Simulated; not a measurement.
# Ca2Si4O10, r2SCAN: a self-consistent calculation at fixed positions

Program: an electronic-structure code (development build), plane waves with its own PAW datasets. The cell is a slab in vacuum. It was generated, and needn't be a real material.

## Input

Lengths are in Å, energies in eV and positions fractional. Keys for the starting density, mixing and convergence are left out.

```yaml
crystal:
  lattice:
    - [7.297336, 0.0, 0.0]
    - [-1.742219, -5.121417, 0.0]
    - [0.0, 0.0, 17.652226]
  atoms:
    - { symbol: Ca, position: [0.61307, 0.235905, 0.093685] }
    - { symbol: Ca, position: [0.140706, 0.429131, 0.066016] }
    - { symbol: Si, position: [0.229964, 0.162946, 0.214268] }
    - { symbol: Si, position: [0.893229, 0.867809, 0.08636] }
    - { symbol: Si, position: [0.936246, 0.535792, 0.225159] }
    - { symbol: Si, position: [0.487274, 0.713216, 0.195477] }
    - { symbol: O, position: [0.076759, 0.096348, 0.125718] }
    - { symbol: O, position: [0.697481, 0.605526, 0.040265] }
    - { symbol: O, position: [0.029669, 0.810868, 0.014862] }
    - { symbol: O, position: [0.079469, 0.411946, 0.251776] }
    - { symbol: O, position: [0.696149, 0.874048, 0.167868] }
    - { symbol: O, position: [0.385023, 0.939943, 0.180392] }
    - { symbol: O, position: [0.396574, 0.466148, 0.163625] }
    - { symbol: O, position: [0.856096, 0.128938, 0.031122] }
    - { symbol: O, position: [0.39201, 0.288744, 0.004416] }
    - { symbol: O, position: [0.926035, 0.585465, 0.140514] }
kpoints:
  mp_grid: { grid: [3, 4, 1], shift: [0.5, 0.5, 0.0] }
magnetization:
  spin_polarized: false
scf:
  occupations: { method: fermi_dirac }
  lower_state_search: "off"
hamiltonian:
  pseudopotentials: { kind: paw }
  xc: r2scan
basis:
  ecutwfc: 500
```

## Result

- Free energy: -11883.0361 eV per cell, -742.6898 eV per atom (its zero depends on the PAW datasets)
- Energy extrapolated to zero smearing: -11882.8549 eV per cell
- Valence electrons: 96
- k-points at the start of the run: 6
- Spin: not polarised

Electrons near each atom are the smooth valence density's integral over a sphere (radii in Å: Ca 1.40, Si 1.40, O 0.95). The spheres may overlap, only waves up to 11 Å⁻¹ are summed, and the values aren't ionic charges.

| Atom | Electrons |
|---|---|
| Ca 1 | 8.65 |
| Ca 2 | 8.71 |
| Si 3 | 3.57 |
| Si 4 | 6.11 |
| Si 5 | 6.16 |
| Si 6 | 7.39 |
| O 7 | 5.94 |
| O 8 | 5.54 |
| O 9 | 5.55 |
| O 10 | 5.88 |
| O 11 | 5.86 |
| O 12 | 5.81 |
| O 13 | 6.06 |
| O 14 | 5.66 |
| O 15 | 5.31 |
| O 16 | 5.98 |

Long-wave Fourier components of the smooth valence density, as its integral over the cell times exp(-iG·r), in electrons:

| h k l | d, Å | Re | Im |
|---|---|---|---|
| 0 0 1 | 17.652 | 63.1 | -56.0 |
| 0 0 2 | 8.826 | 8.23 | -54.8 |
| 1 0 0 | 6.909 | 9.03 | -0.43 |
| 1 0 1 | 6.433 | 2.67 | -0.21 |
| 1 0 -1 | 6.433 | 8.24 | 7.89 |
| 0 0 3 | 5.884 | -9.79 | -21.1 |
| 1 0 2 | 5.440 | 6.94 | 6.37 |
| 1 0 -2 | 5.440 | 0.45 | 9.05 |
| 0 1 0 | 5.121 | -7.25 | -8.01 |
| 1 -1 0 | 4.946 | 6.68 | 1.52 |
| 0 1 1 | 4.919 | -5.25 | -1.76 |
| 0 1 -1 | 4.919 | -0.39 | -11.6 |
| 1 -1 1 | 4.763 | 14.1 | -3.00 |
| 1 -1 -1 | 4.763 | 2.96 | -3.96 |

This state isn't known to be the ground state.
